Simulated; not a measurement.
# Ba2Ag4S4, a composed functional: a self-consistent calculation at fixed positions

Program: an electronic-structure code (development build), plane waves with its own PAW datasets. The cell is a known structure type with other elements put in, at an estimated volume. It was generated, and needn't be a real material.

## Input

Lengths are in Å, energies in eV and positions fractional. Keys for the starting density, mixing and convergence are left out.

```yaml
crystal:
  lattice:
    - [0.0, 6.356896, 0.0]
    - [6.356896, 0.0, 0.0]
    - [3.178448, 3.178448, -6.360756]
  atoms:
    - { symbol: Ba, position: [0.375, 0.625, 0.75] }
    - { symbol: Ba, position: [0.625, 0.375, 0.25] }
    - { symbol: Ag, position: [0.0, 0.5, 0.5] }
    - { symbol: Ag, position: [0.5, 0.0, 0.0] }
    - { symbol: Ag, position: [0.0, 0.0, 0.5] }
    - { symbol: Ag, position: [0.0, 0.0, 0.0] }
    - { symbol: S, position: [0.1303, 0.3803, 0.2394] }
    - { symbol: S, position: [0.3803, 0.1303, 0.7394] }
    - { symbol: S, position: [0.8697, 0.6197, 0.7606] }
    - { symbol: S, position: [0.6197, 0.8697, 0.2606] }
kpoints:
  mp_grid: { grid: [3, 3, 3], shift: [0.0, 0.0, 0.5] }
magnetization:
  spin_polarized: false
scf:
  occupations: { method: fermi_dirac }
  lower_state_search: "off"
hamiltonian:
  pseudopotentials: { kind: paw }
  xc: { exchange: { slater: 0.89, b88: 0.11 }, correlation: lda }
basis:
  ecutwfc: 420
```

## Result

- Free energy: -45048.3542 eV per cell, -4504.8354 eV per atom (its zero depends on the PAW datasets)
- Energy extrapolated to zero smearing: -45048.3542 eV per cell
- Valence electrons: 120
- k-points at the start of the run: 6
- Spin: not polarised

Electrons near each atom are the smooth valence density's integral over a sphere (radii in Å: Ba 1.40, Ag 1.40, S 1.32). The spheres may overlap, only waves up to 11 Å⁻¹ are summed, and the values aren't ionic charges.

| Atom | Electrons |
|---|---|
| Ba 1 | 7.36 |
| Ba 2 | 7.36 |
| Ag 3 | 18.20 |
| Ag 4 | 18.20 |
| Ag 5 | 18.20 |
| Ag 6 | 18.20 |
| S 7 | 5.48 |
| S 8 | 5.48 |
| S 9 | 5.48 |
| S 10 | 5.48 |

Long-wave Fourier components of the smooth valence density, as the integral over the cell of the density times exp(-iG·r), in electrons:

| h k l | d, Å | Re | Im |
|---|---|---|---|
| 0 1 0 | 5.686 | 23.1 | 0.00 |
| 0 1 1 | 5.686 | 23.1 | 0.00 |
| 1 0 0 | 5.686 | 23.1 | 0.00 |
| 1 0 1 | 5.686 | -23.1 | 0.00 |
| 1 1 0 | 3.671 | -4.69 | 0.00 |
| 1 1 2 | 3.671 | 4.69 | 0.00 |
| 1 -1 1 | 3.671 | 4.69 | 0.00 |
| 1 -1 -1 | 3.671 | -4.69 | 0.00 |
| 0 1 2 | 3.528 | 33.2 | 0.00 |
| 0 1 -1 | 3.528 | 33.2 | 0.00 |
| 1 0 2 | 3.528 | 33.2 | 0.00 |
| 1 0 -1 | 3.528 | -33.2 | 0.00 |
| 0 0 2 | 3.180 | 33.1 | 0.00 |
| 0 2 1 | 3.178 | 19.2 | 0.00 |

This state isn't known to be the ground state.
